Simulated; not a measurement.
# Zn8Te8, a composed functional: a self-consistent calculation at fixed positions

Program: an electronic-structure code (development build), plane waves with its own PAW datasets. The cell is a slab in vacuum. It was generated, and needn't be a real material.

## Input

Lengths are in Å, energies in eV and positions fractional. Keys for the starting density, mixing and convergence are left out.

```yaml
crystal:
  lattice:
    - [6.88653, 0.0, 0.0]
    - [-0.088484, -7.328652, 0.0]
    - [0.0, 0.0, 18.842503]
  atoms:
    - { symbol: Zn, position: [0.96579, 0.397738, 0.052572] }
    - { symbol: Zn, position: [0.983658, 0.870375, 0.157343] }
    - { symbol: Zn, position: [0.959869, 0.362933, 0.281018] }
    - { symbol: Zn, position: [0.9868, 0.861085, 0.400003] }
    - { symbol: Zn, position: [0.529631, 0.05742, 0.05761] }
    - { symbol: Zn, position: [0.480784, 0.594549, 0.163141] }
    - { symbol: Zn, position: [0.490353, 0.089132, 0.273721] }
    - { symbol: Zn, position: [0.504669, 0.476295, 0.386717] }
    - { symbol: Te, position: [0.369457, 0.402022, 0.050856] }
    - { symbol: Te, position: [0.371689, 0.882988, 0.157088] }
    - { symbol: Te, position: [0.340503, 0.368529, 0.278682] }
    - { symbol: Te, position: [0.334364, 0.854884, 0.395018] }
    - { symbol: Te, position: [0.823437, 0.066879, 0.069281] }
    - { symbol: Te, position: [0.881944, 0.545922, 0.164416] }
    - { symbol: Te, position: [0.889594, 0.012199, 0.280886] }
    - { symbol: Te, position: [0.876253, 0.504711, 0.378754] }
kpoints:
  mp_grid: { grid: [3, 3, 1], shift: [0.0, 0.5, 0.0] }
magnetization:
  spin_polarized: false
scf:
  occupations: { method: methfessel_paxton, width: 0.0291 }
  lower_state_search: "off"
hamiltonian:
  pseudopotentials: { kind: paw }
  xc: { exchange: r2scan, correlation: pbe }
basis:
  ecutwfc: 500
```

## Result

- Free energy: -82555.3934 eV per cell, -5159.7121 eV per atom (its zero depends on the PAW datasets)
- Energy extrapolated to zero smearing: -82555.3934 eV per cell
- Valence electrons: 224
- k-points at the start of the run: 5
- Spin: not polarised

Electrons near each atom are the smooth valence density's integral over a sphere (radii in Å: Zn 1.40, Te 1.40). The spheres may overlap, only waves up to 11 Å⁻¹ are summed, and the values aren't ionic charges.

| Atom | Electrons |
|---|---|
| Zn 1 | 11.13 |
| Zn 2 | 11.42 |
| Zn 3 | 11.67 |
| Zn 4 | 11.20 |
| Zn 5 | 11.78 |
| Zn 6 | 11.40 |
| Zn 7 | 11.24 |
| Zn 8 | 11.10 |
| Te 9 | 14.12 |
| Te 10 | 14.39 |
| Te 11 | 14.36 |
| Te 12 | 14.14 |
| Te 13 | 14.62 |
| Te 14 | 14.32 |
| Te 15 | 14.24 |
| Te 16 | 14.38 |

Long-wave Fourier components of the smooth valence density, as its integral over the cell times exp(-iG·r), in electrons:

| h k l | d, Å | Re | Im |
|---|---|---|---|
| 0 0 1 | 18.843 | 28.6 | -156 |
| 0 0 2 | 9.421 | -23.3 | -12.3 |
| 0 1 0 | 7.329 | -4.44 | -4.02 |
| 1 0 0 | 6.886 | 2.98 | 3.81 |
| 0 1 1 | 6.830 | 5.78 | -15.7 |
| 0 1 -1 | 6.830 | 4.55 | -20.9 |
| 1 0 1 | 6.468 | -4.12 | 1.94 |
| 1 0 -1 | 6.468 | -8.78 | 10.8 |
| 0 0 3 | 6.281 | 22.9 | -49.6 |
| 0 1 2 | 5.785 | -0.52 | -9.25 |
| 0 1 -2 | 5.785 | -1.26 | 7.63 |
| 1 0 2 | 5.559 | 0.30 | 6.93 |
| 1 0 -2 | 5.559 | -10.9 | -4.36 |
| 1 -1 0 | 5.049 | -9.58 | -2.80 |

This state isn't known to be the ground state.
